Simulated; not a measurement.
# Mg3Tm3Ga3, PBE: a self-consistent calculation at fixed positions

Program: an electronic-structure code (development build), plane waves with its own PAW datasets. The cell is strained, with displaced atoms. It was generated, and needn't be a real material.

## Input

Lengths are in Å, energies in eV and positions fractional. Keys for the starting density, mixing and convergence are left out.

```yaml
crystal:
  lattice:
    - [3.510228, 6.197385, 0.072949]
    - [-3.612609, 6.256494, 0.135678]
    - [-0.038231, 0.07341, 4.485313]
  atoms:
    - { symbol: Mg, position: [0.253715, 0.765859, 0.552099], spin: 0.0 }
    - { symbol: Mg, position: [0.78621, 0.000892, 0.528587], spin: 0.0 }
    - { symbol: Mg, position: [0.011249, 0.20165, 0.514695], spin: 0.0 }
    - { symbol: Tm, position: [0.581063, 0.440948, 0.005711], spin: 2.0 }
    - { symbol: Tm, position: [0.422924, 0.038907, 0.01829], spin: -2.0 }
    - { symbol: Tm, position: [0.014058, 0.591141, 0.017476], spin: 2.0 }
    - { symbol: Ga, position: [0.656814, 0.693263, 0.515267], spin: 0.0 }
    - { symbol: Ga, position: [0.299833, 0.387904, 0.460411], spin: 0.0 }
    - { symbol: Ga, position: [0.032487, 0.959933, 0.985569], spin: 0.0 }
kpoints:
  mp_grid: { grid: [3, 3, 4], shift: [0.0, 0.5, 0.5] }
magnetization:
  spin_polarized: true
scf:
  occupations: { method: fermi_dirac }
hamiltonian:
  pseudopotentials: { kind: paw }
  xc: pbe
basis:
  ecutwfc: 420
```

## Result

- Free energy: -55857.8171 eV per cell, -6206.4241 eV per atom (its zero depends on the PAW datasets)
- Energy extrapolated to zero smearing: -55857.4485 eV per cell
- Valence electrons: 138
- k-points at the start of the run: 18
- Spin: collinear
- Total spin moment of the cell: about 1.4 μB

Electrons near each atom are the smooth valence density's integral over a sphere (radii in Å: Mg 1.40, Tm 1.40, Ga 1.40). The spheres may overlap, only waves up to 11 Å⁻¹ are summed, and the values aren't ionic charges. The spin moments are the program's own, from other spheres that don't overlap.

| Atom | Electrons | Spin moment, μB |
|---|---|---|
| Mg 1 | 9.25 | 0.00 |
| Mg 2 | 9.07 | 0.00 |
| Mg 3 | 9.05 | 0.00 |
| Tm 4 | 20.80 | 1.38 |
| Tm 5 | 20.80 | -1.37 |
| Tm 6 | 20.92 | 1.40 |
| Ga 7 | 12.07 | 0.00 |
| Ga 8 | 12.15 | 0.00 |
| Ga 9 | 12.24 | 0.00 |

Long-wave Fourier components of the smooth valence density, as its integral over the cell times exp(-iG·r), in electrons:

| h k l | d, Å | Re | Im |
|---|---|---|---|
| 0 1 0 | 6.225 | -5.67 | 5.43 |
| 1 1 0 | 6.224 | -2.46 | 5.78 |
| 1 0 0 | 6.139 | -3.51 | -6.03 |
| 0 0 1 | 4.483 | 21.5 | -0.64 |
| 1 1 1 | 3.696 | -1.06 | 11.8 |
| 0 1 1 | 3.693 | -8.20 | 3.01 |
| 1 0 1 | 3.623 | -6.64 | 0.76 |
| 1 0 -1 | 3.618 | -1.47 | -4.26 |
| 1 2 0 | 3.610 | -3.32 | -13.6 |
| 0 1 -1 | 3.585 | 0.28 | -6.06 |
| 1 1 -1 | 3.582 | -7.66 | -2.41 |
| 1 -1 0 | 3.561 | 7.02 | -15.6 |
| 2 1 0 | 3.560 | 9.70 | 20.6 |
| 0 2 0 | 3.112 | 29.4 | -6.47 |

This state isn't known to be the ground state. An open f shell has many self-consistent states, and a run often ends in a higher one.
